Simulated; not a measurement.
# O4Rh2, a composed functional: a self-consistent calculation at fixed positions

Program: an electronic-structure code (development build), plane waves with its own PAW datasets. The cell is a known structure type with other elements put in, at an estimated volume. It was generated, and needn't be a real material.

## Input

Lengths are in Å, energies in eV and positions fractional. Keys for the starting density, mixing and convergence are left out.

```yaml
crystal:
  lattice:
    - [4.48431818, 0.0, 0.0]
    - [0.0, 4.48431818, 0.0]
    - [0.0, 0.0, 3.17147125]
  atoms:
    - { symbol: O, position: [0.313, 0.313, 0.0] }
    - { symbol: O, position: [0.187, 0.813, 0.5] }
    - { symbol: O, position: [0.687, 0.687, 0.0] }
    - { symbol: O, position: [0.813, 0.187, 0.5] }
    - { symbol: Rh, position: [0.0, 0.0, 0.0] }
    - { symbol: Rh, position: [0.5, 0.5, 0.5] }
kpoints:
  mp_grid: { grid: [3, 3, 4], shift: [0, 0, 0] }
magnetization:
  spin_polarized: false
scf:
  occupations: { method: fermi_dirac }
hamiltonian:
  pseudopotentials: { kind: paw }
  xc:
    exchange: pbe
    correlation: pbe
    exx: [{ coeff: 0.249, omega: 0.511 }, { coeff: 0.044 }]
basis:
  ecutwfc: 420
```

## Result

The hybrid ran on the mesh above. Its free energy and density were then corrected to a 4×4×6 mesh, by adding the change that a PBE run showed between the two meshes.

- Free energy: -15072.3870 eV per cell, -2512.0645 eV per atom (its zero depends on the PAW datasets)
- Valence electrons: 58
- k-points at the start of the run: 9
- Spin: not polarised

Electrons near each atom are the smooth valence density's integral over a sphere (radii in Å: O 0.95, Rh 1.40). The spheres may overlap, only waves up to 11 Å⁻¹ are summed, and the values aren't ionic charges.

| Atom | Electrons |
|---|---|
| O 1 | 5.71 |
| O 2 | 5.71 |
| O 3 | 5.71 |
| O 4 | 5.71 |
| Rh 5 | 16.83 |
| Rh 6 | 16.83 |

Long-wave Fourier components of the smooth valence density, as its integral over the cell times exp(-iG·r), in electrons:

| h k l | d, Å | Re | Im |
|---|---|---|---|
| 1 1 0 | 3.171 | 24.5 | 0.00 |
| 1 -1 0 | 3.171 | 24.5 | 0.00 |
| 0 1 1 | 2.589 | 12.2 | 0.00 |
| 0 1 -1 | 2.589 | 12.2 | 0.00 |
| 1 0 1 | 2.589 | 12.2 | 0.00 |
| 1 0 -1 | 2.589 | 12.2 | 0.00 |
| 1 1 1 | 2.242 | -11.7 | 0.00 |
| 1 1 -1 | 2.242 | -11.7 | 0.00 |
| 1 -1 1 | 2.242 | 11.7 | 0.00 |
| 1 -1 -1 | 2.242 | 11.7 | 0.00 |
| 0 2 0 | 2.242 | 5.97 | 0.00 |
| 2 0 0 | 2.242 | 5.97 | 0.00 |
| 1 2 0 | 2.005 | 7.93 | 0.00 |
| 1 -2 0 | 2.005 | -7.93 | 0.00 |

This state isn't known to be the ground state.
